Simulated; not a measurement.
# Cl7Be2Cs3, PBE: a self-consistent calculation at fixed positions

Program: an electronic-structure code (development build), plane waves with its own PAW datasets. The cell is a known structure type with other elements put in, then strained and with its atoms displaced. It was generated, and needn't be a real material.

## Input

Lengths are in Å, energies in eV and positions fractional. Keys for the starting density, mixing and convergence are left out.

```yaml
crystal:
  lattice:
    - [-0.010201, 4.93491, 0.013894]
    - [4.916329, -0.010201, -0.012708]
    - [2.486156, 2.426175, -12.780913]
  atoms:
    - { symbol: Cl, position: [0.413808, 0.429598, 0.039888] }
    - { symbol: Cl, position: [0.60381, 0.043767, 0.801347] }
    - { symbol: Cl, position: [0.135987, 0.649211, 0.791966] }
    - { symbol: Cl, position: [0.380011, 0.925525, 0.192933] }
    - { symbol: Cl, position: [0.90792, 0.408245, 0.215563] }
    - { symbol: Be, position: [0.462015, 0.372447, 0.199594] }
    - { symbol: Be, position: [0.623167, 0.562912, 0.806139] }
    - { symbol: Cs, position: [0.163941, 0.213368, 0.628999] }
    - { symbol: Cs, position: [0.822682, 0.796673, 0.368941] }
    - { symbol: Cl, position: [0.328775, 0.403687, 0.396839] }
    - { symbol: Cl, position: [0.683072, 0.671128, 0.609111] }
    - { symbol: Cs, position: [0.946668, 0.080582, 0.993893] }
kpoints:
  mp_grid: { grid: [4, 4, 2], shift: [0.0, 0.0, 0.0] }
magnetization:
  spin_polarized: false
scf:
  occupations: { method: fermi_dirac }
  lower_state_search: "off"
hamiltonian:
  pseudopotentials: { kind: paw }
  xc: pbe
basis:
  ecutwfc: 420
```

## Result

- Free energy: -24769.4392 eV per cell, -2064.1199 eV per atom (its zero depends on the PAW datasets)
- Energy extrapolated to zero smearing: -24769.4391 eV per cell
- Valence electrons: 80
- k-points at the start of the run: 20
- Spin: not polarised

Electrons near each atom are the smooth valence density's integral over a sphere (radii in Å: Cl 1.28, Be 1.31, Cs 1.40). The spheres may overlap, only waves up to 11 Å⁻¹ are summed, and the values aren't ionic charges.

| Atom | Electrons |
|---|---|
| Cl 1 | 6.27 |
| Cl 2 | 6.21 |
| Cl 3 | 6.20 |
| Cl 4 | 6.25 |
| Cl 5 | 6.25 |
| Be 6 | 1.53 |
| Be 7 | 1.13 |
| Cs 8 | 6.74 |
| Cs 9 | 6.76 |
| Cl 10 | 6.24 |
| Cl 11 | 6.21 |
| Cs 12 | 6.72 |

Long-wave Fourier components of the smooth valence density, as its integral over the cell times exp(-iG·r), in electrons:

| h k l | d, Å | Re | Im |
|---|---|---|---|
| 0 0 1 | 12.781 | 1.67 | -1.36 |
| 0 0 2 | 6.391 | -8.14 | -2.34 |
| 1 0 0 | 4.850 | -0.50 | -1.63 |
| 1 0 1 | 4.840 | -0.57 | -0.77 |
| 0 1 1 | 4.832 | 3.03 | -1.52 |
| 0 1 0 | 4.823 | -3.30 | -1.43 |
| 1 0 -1 | 4.281 | -0.18 | -2.17 |
| 0 1 2 | 4.268 | -6.17 | -4.41 |
| 0 0 3 | 4.260 | 4.30 | -2.93 |
| 1 0 2 | 4.260 | -2.94 | 1.41 |
| 0 1 -1 | 4.249 | 6.38 | -8.33 |
| 1 0 -2 | 3.561 | 1.23 | -2.06 |
| 0 1 3 | 3.553 | -0.91 | -1.00 |
| 1 0 3 | 3.541 | -0.80 | 6.26 |

This state isn't known to be the ground state.
